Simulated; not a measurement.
# Ag4Hg2S4, a composed functional: a self-consistent calculation at fixed positions

Program: an electronic-structure code (development build), plane waves with its own PAW datasets. The cell is strained, with displaced atoms. It was generated, and needn't be a real material.

## Input

Lengths are in Å, energies in eV and positions fractional. Keys for the starting density, mixing and convergence are left out.

```yaml
crystal:
  lattice:
    - [3.965852, -0.054365, -0.044336]
    - [-0.107736, 7.943682, -0.062974]
    - [-1.971089, -0.023406, 6.281175]
  atoms:
    - { symbol: Ag, position: [0.668376, 0.131019, 0.364971] }
    - { symbol: Ag, position: [0.373035, 0.650601, 0.102284] }
    - { symbol: Ag, position: [0.392414, 0.884712, 0.635271] }
    - { symbol: Ag, position: [0.61805, 0.375765, 0.910261] }
    - { symbol: Hg, position: [0.970157, 0.020746, 0.983473] }
    - { symbol: Hg, position: [0.987769, 0.546093, 0.453883] }
    - { symbol: S, position: [0.178093, 0.377399, 0.229252] }
    - { symbol: S, position: [0.796249, 0.880289, 0.284406] }
    - { symbol: S, position: [0.8517, 0.584765, 0.799971] }
    - { symbol: S, position: [0.172874, 0.141823, 0.734412] }
kpoints:
  mp_grid: { grid: [5, 3, 3], shift: [0.0, 0.5, 0.5] }
magnetization:
  spin_polarized: false
scf:
  occupations: { method: fermi_dirac }
  lower_state_search: "off"
hamiltonian:
  pseudopotentials: { kind: paw }
  xc: { exchange: pbe, correlation: vwn5 }
basis:
  ecutwfc: 420
```

## Result

- Free energy: -62068.3772 eV per cell, -6206.8377 eV per atom (its zero depends on the PAW datasets)
- Energy extrapolated to zero smearing: -62068.3756 eV per cell
- Valence electrons: 140
- k-points at the start of the run: 23
- Spin: not polarised

Electrons near each atom are the smooth valence density's integral over a sphere (radii in Å: Ag 1.40, Hg 1.40, S 1.32). The spheres may overlap, only waves up to 11 Å⁻¹ are summed, and the values aren't ionic charges.

| Atom | Electrons |
|---|---|
| Ag 1 | 18.21 |
| Ag 2 | 18.17 |
| Ag 3 | 18.02 |
| Ag 4 | 18.35 |
| Hg 5 | 18.72 |
| Hg 6 | 18.69 |
| S 7 | 5.48 |
| S 8 | 5.55 |
| S 9 | 5.61 |
| S 10 | 5.55 |

Long-wave Fourier components of the smooth valence density, as its integral over the cell times exp(-iG·r), in electrons:

| h k l | d, Å | Re | Im |
|---|---|---|---|
| 0 1 0 | 7.941 | 1.77 | 2.03 |
| 0 0 1 | 6.258 | 6.82 | -4.37 |
| 0 1 -1 | 4.955 | -3.34 | -10.7 |
| 0 1 1 | 4.877 | -3.83 | 0.70 |
| 0 2 0 | 3.970 | 24.7 | -10.8 |
| 1 0 -1 | 3.790 | -9.61 | 3.62 |
| 1 0 0 | 3.769 | -3.90 | 6.71 |
| 1 -1 -1 | 3.449 | 17.2 | -0.78 |
| 1 -1 0 | 3.447 | -22.1 | 3.96 |
| 1 1 -1 | 3.393 | 19.6 | -3.29 |
| 0 2 -1 | 3.377 | 24.1 | 0.77 |
| 1 1 0 | 3.365 | 20.7 | 1.45 |
| 0 2 1 | 3.328 | -26.3 | 7.28 |
| 0 0 2 | 3.129 | 18.8 | 10.6 |

This state isn't known to be the ground state.
